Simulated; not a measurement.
# Se2LaCs, revPBE: a self-consistent calculation at fixed positions

Program: an electronic-structure code (development build), plane waves with its own PAW datasets. The cell is a known structure type with other elements put in, then strained and with its atoms displaced. It was generated, and needn't be a real material.

## Input

Lengths are in Å, energies in eV and positions fractional. Keys for the starting density, mixing and convergence are left out.

```yaml
crystal:
  lattice:
    - [2.214019, 3.820181, 0.000861]
    - [-2.221591, 3.824553, 0.002174]
    - [-2.221427, 1.279453, 7.971802]
  atoms:
    - { symbol: Se, position: [0.201546, 0.558448, 0.713486] }
    - { symbol: Se, position: [0.740335, 0.502996, 0.300782] }
    - { symbol: La, position: [0.470595, 0.053318, 0.47202] }
    - { symbol: Cs, position: [0.949191, 0.024613, 0.992467] }
kpoints:
  mp_grid: { grid: [5, 5, 3], shift: [0.0, 0.0, 0.0] }
magnetization:
  spin_polarized: false
scf:
  occupations: { method: fermi_dirac }
  lower_state_search: "off"
hamiltonian:
  pseudopotentials: { kind: paw }
  xc: revpbe
basis:
  ecutwfc: 420
```

## Result

- Free energy: -22888.0437 eV per cell, -5722.0109 eV per atom (its zero depends on the PAW datasets)
- Energy extrapolated to zero smearing: -22888.0437 eV per cell
- Valence electrons: 52
- k-points at the start of the run: 38
- Spin: not polarised

Electrons near each atom are the smooth valence density's integral over a sphere (radii in Å: Se 1.40, La 1.40, Cs 1.40). The spheres may overlap, only waves up to 11 Å⁻¹ are summed, and the values aren't ionic charges.

| Atom | Electrons |
|---|---|
| Se 1 | 15.05 |
| Se 2 | 15.20 |
| La 3 | 8.16 |
| Cs 4 | 6.74 |

Long-wave Fourier components of the smooth valence density, as its integral over the cell times exp(-iG·r), in electrons:

| h k l | d, Å | Re | Im |
|---|---|---|---|
| 0 0 1 | 7.971 | -9.81 | -0.80 |
| 0 0 2 | 3.985 | -11.6 | 4.41 |
| 0 1 1 | 3.792 | 1.40 | -0.18 |
| 1 0 0 | 3.785 | 1.78 | 0.94 |
| 1 1 0 | 3.774 | 0.23 | 1.52 |
| 0 1 0 | 3.655 | -14.6 | 2.27 |
| 1 0 -1 | 3.650 | -14.3 | -4.30 |
| 1 1 1 | 3.642 | -14.5 | 2.32 |
| 0 1 2 | 3.232 | 28.5 | -6.14 |
| 1 0 1 | 3.227 | 28.4 | 5.71 |
| 1 1 -1 | 3.219 | 29.4 | -0.26 |
| 0 1 -1 | 2.993 | 8.83 | -0.03 |
| 1 0 -2 | 2.991 | 7.69 | 3.78 |
| 1 1 2 | 2.987 | 9.32 | -1.08 |

This state isn't known to be the ground state.
